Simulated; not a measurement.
# SnLuAu, a composed functional: a self-consistent calculation at fixed positions

Program: an electronic-structure code (development build), plane waves with its own PAW datasets. The cell is strained, with displaced atoms. It was generated, and needn't be a real material.

## Input

Lengths are in Å, energies in eV and positions fractional. Keys for the starting density, mixing and convergence are left out.

```yaml
crystal:
  lattice:
    - [0.061003, 3.271194, 3.270544]
    - [3.255767, -0.025429, 3.356976]
    - [3.125718, 3.227577, 0.10462]
  atoms:
    - { symbol: Sn, position: [0.026047, 0.98638, 0.980733] }
    - { symbol: Lu, position: [0.506389, 0.472807, 0.504951] }
    - { symbol: Au, position: [0.18514, 0.247044, 0.296943] }
kpoints:
  mp_grid: { grid: [3, 3, 3], shift: [0, 0, 0] }
magnetization:
  spin_polarized: false
scf:
  occupations: { method: gaussian, width: 0.0485 }
hamiltonian:
  pseudopotentials: { kind: paw }
  xc: { preset: r2scan0, exx: 0.366 }
basis:
  ecutwfc: 500
```

## Result

The hybrid ran on the mesh above. Its free energy and density were then corrected to a 5×5×5 mesh, by adding the change that an r2SCAN run showed between the two meshes.

- Free energy: -33936.6943 eV per cell, -11312.2314 eV per atom (its zero depends on the PAW datasets)
- Valence electrons: 58
- k-points at the start of the run: 14
- Spin: not polarised

Electrons near each atom are the smooth valence density's integral over a sphere (radii in Å: Sn 1.40, Lu 1.40, Au 1.40). The spheres may overlap, only waves up to 11 Å⁻¹ are summed, and the values aren't ionic charges.

| Atom | Electrons |
|---|---|
| Sn 1 | 12.49 |
| Lu 2 | 22.96 |
| Au 3 | 18.30 |

Long-wave Fourier components of the smooth valence density, as the integral over the cell of the density times exp(-iG·r), in electrons:

| h k l | d, Å | Re | Im |
|---|---|---|---|
| 0 1 0 | 3.820 | -9.05 | -16.5 |
| 1 1 1 | 3.779 | -11.3 | 12.3 |
| 1 0 0 | 3.683 | -4.13 | -13.3 |
| 0 0 1 | 3.617 | -13.5 | -11.3 |
| 1 0 1 | 3.261 | 14.2 | -3.09 |
| 1 1 0 | 3.257 | 15.1 | -3.53 |
| 0 1 1 | 3.155 | 14.0 | 7.55 |
| 1 2 1 | 2.337 | 29.0 | 6.00 |
| 2 1 1 | 2.312 | 27.9 | 4.61 |
| 0 1 -1 | 2.297 | 28.4 | 5.33 |
| 1 -1 0 | 2.293 | 27.8 | -1.19 |
| 1 1 2 | 2.244 | 28.2 | 0.57 |
| 1 0 -1 | 2.202 | 25.5 | 3.49 |
| 1 2 0 | 1.992 | -9.86 | 2.48 |

This state isn't known to be the ground state.
